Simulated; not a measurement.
# Hg2Ce3Zn2P4, r2SCAN: a self-consistent calculation at fixed positions

Program: an electronic-structure code (development build), plane waves with its own PAW datasets. The cell is a known structure type with other elements put in, at an estimated volume. It was generated, and needn't be a real material.

## Input

Lengths are in Å, energies in eV and positions fractional. Keys for the starting density, mixing and convergence are left out.

```yaml
crystal:
  lattice:
    - [4.341665, 0.0, 0.0]
    - [-2.170832, 3.759996, 0.0]
    - [0.0, 0.0, 15.717817]
  atoms:
    - { symbol: Hg, position: [0.3333, 0.6667, 0.1353] }
    - { symbol: Hg, position: [0.6667, 0.3333, 0.8647] }
    - { symbol: Ce, position: [0.0, 0.0, 0.0] }
    - { symbol: Zn, position: [0.3333, 0.6667, 0.5615] }
    - { symbol: Zn, position: [0.6667, 0.3333, 0.4385] }
    - { symbol: P, position: [0.3333, 0.6667, 0.8668] }
    - { symbol: P, position: [0.6667, 0.3333, 0.1332] }
    - { symbol: Ce, position: [0.0, 0.0, 0.2697] }
    - { symbol: Ce, position: [0.0, 0.0, 0.7303] }
    - { symbol: P, position: [0.3333, 0.6667, 0.3883] }
    - { symbol: P, position: [0.6667, 0.3333, 0.6117] }
kpoints:
  mp_grid: { grid: [5, 5, 2], shift: [0.0, 0.0, 0.0] }
magnetization:
  spin_polarized: false
scf:
  occupations: { method: gaussian, width: 0.1515 }
  lower_state_search: standard
hamiltonian:
  pseudopotentials: { kind: paw }
  xc: r2scan
total_charge: 1
basis:
  ecutwfc: 500
```

## Result

- Free energy: -57130.1924 eV per cell, -5193.6539 eV per atom (its zero depends on the PAW datasets)
- Energy extrapolated to zero smearing: -57130.0791 eV per cell
- Valence electrons: 119
- k-points at the start of the run: 18
- Spin: not polarised

Electrons near each atom are the smooth valence density's integral over a sphere (radii in Å: Hg 1.40, Ce 1.40, Zn 1.40, P 1.39). The spheres may overlap, only waves up to 11 Å⁻¹ are summed, and the values aren't ionic charges.

| Atom | Electrons |
|---|---|
| Hg 1 | 18.87 |
| Hg 2 | 18.87 |
| Ce 3 | 9.19 |
| Zn 4 | 11.00 |
| Zn 5 | 11.00 |
| P 6 | 4.60 |
| P 7 | 4.60 |
| Ce 8 | 9.18 |
| Ce 9 | 9.18 |
| P 10 | 4.38 |
| P 11 | 4.38 |

Long-wave Fourier components of the smooth valence density, as its integral over the cell times exp(-iG·r), in electrons:

| h k l | d, Å | Re | Im |
|---|---|---|---|
| 0 0 1 | 15.718 | 11.8 | 0.00 |
| 0 0 2 | 7.859 | 2.35 | 0.00 |
| 0 0 3 | 5.239 | -24.1 | 0.00 |
| 0 0 4 | 3.929 | -21.0 | 0.00 |
| 0 1 0 | 3.760 | -10.7 | 0.00 |
| 1 0 0 | 3.760 | -10.7 | 0.00 |
| 1 -1 0 | 3.760 | -10.8 | 0.00 |
| 0 1 1 | 3.657 | 16.2 | 0.00 |
| 0 1 -1 | 3.657 | -8.52 | 0.00 |
| 1 0 1 | 3.657 | -8.52 | 0.00 |
| 1 0 -1 | 3.657 | 16.2 | 0.00 |
| 1 -1 1 | 3.657 | 16.2 | 0.00 |
| 1 -1 -1 | 3.657 | -8.52 | 0.00 |
| 0 1 2 | 3.392 | 16.7 | 0.00 |

This state isn't known to be the ground state.
